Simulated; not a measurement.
# SnMnNi2, PBE: a self-consistent calculation at fixed positions

Program: an electronic-structure code (development build), plane waves with its own PAW datasets. The cell is strained, with displaced atoms. It was generated, and needn't be a real material.

## Input

Lengths are in Å, energies in eV and positions fractional. Keys for the starting density, mixing and convergence are left out.

```yaml
crystal:
  lattice:
    - [-0.00368, 2.925092, 2.945089]
    - [2.965419, -0.036399, 2.977807]
    - [2.92127, 2.913662, 0.007749]
  atoms:
    - { symbol: Sn, position: [0.526656, 0.491484, 0.491735] }
    - { symbol: Mn, position: [0.001704, 0.049485, 0.975299] }
    - { symbol: Ni, position: [0.213995, 0.302599, 0.261177] }
    - { symbol: Ni, position: [0.782584, 0.766255, 0.730141] }
kpoints:
  mp_grid: { grid: [5, 5, 5], shift: [0.0, 0.5, 0.0] }
magnetization:
  spin_polarized: false
scf:
  occupations: { method: fermi_dirac }
  lower_state_search: "off"
hamiltonian:
  pseudopotentials: { kind: paw }
  xc: pbe
basis:
  ecutwfc: 420
```

## Result

- Free energy: -21601.5481 eV per cell, -5400.3870 eV per atom (its zero depends on the PAW datasets)
- Energy extrapolated to zero smearing: -21601.4121 eV per cell
- Valence electrons: 65
- k-points at the start of the run: 63
- Spin: not polarised

Electrons near each atom are the smooth valence density's integral over a sphere (radii in Å: Sn 1.40, Mn 1.40, Ni 1.38). The spheres may overlap, only waves up to 11 Å⁻¹ are summed, and the values aren't ionic charges.

| Atom | Electrons |
|---|---|
| Sn 1 | 12.77 |
| Mn 2 | 14.77 |
| Ni 3 | 18.07 |
| Ni 4 | 18.02 |

Long-wave Fourier components of the smooth valence density, as its integral over the cell times exp(-iG·r), in electrons:

| h k l | d, Å | Re | Im |
|---|---|---|---|
| 0 1 0 | 3.446 | -1.59 | -3.25 |
| 1 0 0 | 3.396 | 8.50 | 1.46 |
| 1 1 1 | 3.390 | 1.94 | -1.28 |
| 0 0 1 | 3.378 | -0.74 | 1.19 |
| 1 1 0 | 2.957 | -8.59 | 1.31 |
| 0 1 1 | 2.945 | -7.81 | 4.24 |
| 1 0 1 | 2.937 | -8.67 | -0.46 |
| 1 2 1 | 2.101 | 32.5 | -12.0 |
| 1 -1 0 | 2.097 | 32.9 | 5.74 |
| 0 1 -1 | 2.093 | 33.6 | -8.75 |
| 2 1 1 | 2.075 | 33.7 | -6.11 |
| 1 0 -1 | 2.073 | 33.4 | -2.79 |
| 1 1 2 | 2.063 | 34.3 | -3.36 |
| 1 2 0 | 1.795 | 1.08 | -3.74 |

This state isn't known to be the ground state.
